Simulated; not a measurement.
# NAsCa3, PBE: a self-consistent calculation at fixed positions

Program: an electronic-structure code (development build), plane waves with its own PAW datasets. The cell is a known structure type with other elements put in, then strained and with its atoms displaced. It was generated, and needn't be a real material.

## Input

Lengths are in Å, energies in eV and positions fractional. Keys for the starting density, mixing and convergence are left out.

```yaml
crystal:
  lattice:
    - [4.820261, -0.048976, -0.046081]
    - [-0.048976, 4.551639, 0.020382]
    - [-0.046081, 0.020382, 4.599585]
  atoms:
    - { symbol: "N", position: [0.487114, 0.50105, 0.465342] }
    - { symbol: As, position: [0.001804, 0.992957, 0.994459] }
    - { symbol: Ca, position: [0.997125, 0.477852, 0.49599] }
    - { symbol: Ca, position: [0.520672, 0.001992, 0.496654] }
    - { symbol: Ca, position: [0.496306, 0.494574, 0.012517] }
kpoints:
  mp_grid: { grid: [4, 4, 4], shift: [0.0, 0.0, 0.0] }
magnetization:
  spin_polarized: false
scf:
  occupations: { method: fermi_dirac }
  lower_state_search: "off"
hamiltonian:
  pseudopotentials: { kind: paw }
  xc: pbe
basis:
  ecutwfc: 420
```

## Result

- Free energy: -10695.7208 eV per cell, -2139.1442 eV per atom (its zero depends on the PAW datasets)
- Energy extrapolated to zero smearing: -10695.7196 eV per cell
- Valence electrons: 50
- k-points at the start of the run: 36
- Spin: not polarised

Electrons near each atom are the smooth valence density's integral over a sphere (radii in Å: N 1.02, As 1.40, Ca 1.40). The spheres may overlap, only waves up to 11 Å⁻¹ are summed, and the values aren't ionic charges.

| Atom | Electrons |
|---|---|
| N 1 | 4.90 |
| As 2 | 14.04 |
| Ca 3 | 8.59 |
| Ca 4 | 8.69 |
| Ca 5 | 8.76 |

Long-wave Fourier components of the smooth valence density, as the integral over the cell of the density times exp(-iG·r), in electrons:

| h k l | d, Å | Re | Im |
|---|---|---|---|
| 1 0 0 | 4.819 | 0.62 | 0.43 |
| 0 0 1 | 4.599 | 0.65 | -1.49 |
| 0 1 0 | 4.551 | 0.61 | -0.79 |
| 1 0 -1 | 3.360 | 8.63 | -2.55 |
| 1 -1 0 | 3.343 | 8.77 | 1.14 |
| 1 0 1 | 3.295 | 8.40 | 0.82 |
| 1 1 0 | 3.275 | 8.69 | 0.90 |
| 0 1 1 | 3.249 | 8.30 | 2.85 |
| 0 1 -1 | 3.221 | 8.34 | -0.55 |
| 1 -1 -1 | 2.730 | 21.6 | -1.54 |
| 1 -1 1 | 2.679 | 21.5 | -2.58 |
| 1 1 -1 | 2.676 | 21.3 | 0.97 |
| 1 1 1 | 2.659 | 21.3 | -0.09 |
| 2 0 0 | 2.409 | 24.8 | -0.54 |

This state isn't known to be the ground state.
